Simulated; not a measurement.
# SbBa2O6Nd, PBE: a self-consistent calculation at fixed positions

Program: an electronic-structure code (development build), plane waves with its own PAW datasets. The cell is strained, with displaced atoms. It was generated, and needn't be a real material.

## Input

Lengths are in Å, energies in eV and positions fractional. Keys for the starting density, mixing and convergence are left out.

```yaml
crystal:
  lattice:
    - [0.042343, 4.324412, 4.280121]
    - [4.340701, 0.036439, 4.286025]
    - [4.346925, 4.33654, 0.030215]
  atoms:
    - { symbol: Sb, position: [0.00886, 0.991216, 0.968853] }
    - { symbol: Ba, position: [0.248237, 0.234336, 0.275127] }
    - { symbol: Ba, position: [0.772959, 0.751083, 0.742516] }
    - { symbol: O, position: [0.725573, 0.283509, 0.233036] }
    - { symbol: O, position: [0.235089, 0.775883, 0.23849] }
    - { symbol: O, position: [0.278918, 0.764804, 0.738694] }
    - { symbol: O, position: [0.752403, 0.25918, 0.771206] }
    - { symbol: O, position: [0.230535, 0.224296, 0.765775] }
    - { symbol: O, position: [0.750445, 0.762903, 0.224781] }
    - { symbol: Nd, position: [0.507173, 0.517014, 0.481884] }
kpoints:
  mp_grid: { grid: [4, 4, 4], shift: [0.5, 0.0, 0.5] }
magnetization:
  spin_polarized: false
scf:
  occupations: { method: fermi_dirac }
  lower_state_search: "off"
hamiltonian:
  pseudopotentials: { kind: paw }
  xc: pbe
basis:
  ecutwfc: 420
```

## Result

- Free energy: -29127.2830 eV per cell, -2912.7283 eV per atom (its zero depends on the PAW datasets)
- Energy extrapolated to zero smearing: -29127.0467 eV per cell
- Valence electrons: 85
- k-points at the start of the run: 32
- Spin: not polarised

Electrons near each atom are the smooth valence density's integral over a sphere (radii in Å: Sb 1.40, Ba 1.40, O 0.95, Nd 1.40). The spheres may overlap, only waves up to 11 Å⁻¹ are summed, and the values aren't ionic charges.

| Atom | Electrons |
|---|---|
| Sb 1 | 13.66 |
| Ba 2 | 7.35 |
| Ba 3 | 7.34 |
| O 4 | 5.63 |
| O 5 | 5.64 |
| O 6 | 5.73 |
| O 7 | 5.70 |
| O 8 | 5.70 |
| O 9 | 5.71 |
| Nd 10 | 12.01 |

Long-wave Fourier components of the smooth valence density, as its integral over the cell times exp(-iG·r), in electrons:

| h k l | d, Å | Re | Im |
|---|---|---|---|
| 1 1 1 | 5.008 | 4.14 | 2.42 |
| 0 0 1 | 4.961 | 2.85 | 1.17 |
| 0 1 0 | 4.952 | 3.54 | 1.77 |
| 1 0 0 | 4.943 | 1.96 | -0.17 |
| 0 1 1 | 4.322 | 19.3 | 2.82 |
| 1 0 1 | 4.312 | 19.5 | 5.21 |
| 1 1 0 | 4.268 | 19.7 | -4.75 |
| 1 1 2 | 3.070 | 13.0 | 5.51 |
| 1 2 1 | 3.050 | 13.3 | -0.37 |
| 2 1 1 | 3.042 | 13.1 | -2.29 |
| 1 -1 0 | 3.036 | 13.7 | -3.77 |
| 0 1 -1 | 3.025 | 13.0 | -3.53 |
| 1 0 -1 | 3.024 | 13.0 | -2.00 |
| 1 2 2 | 2.618 | 2.43 | 3.44 |

This state isn't known to be the ground state.
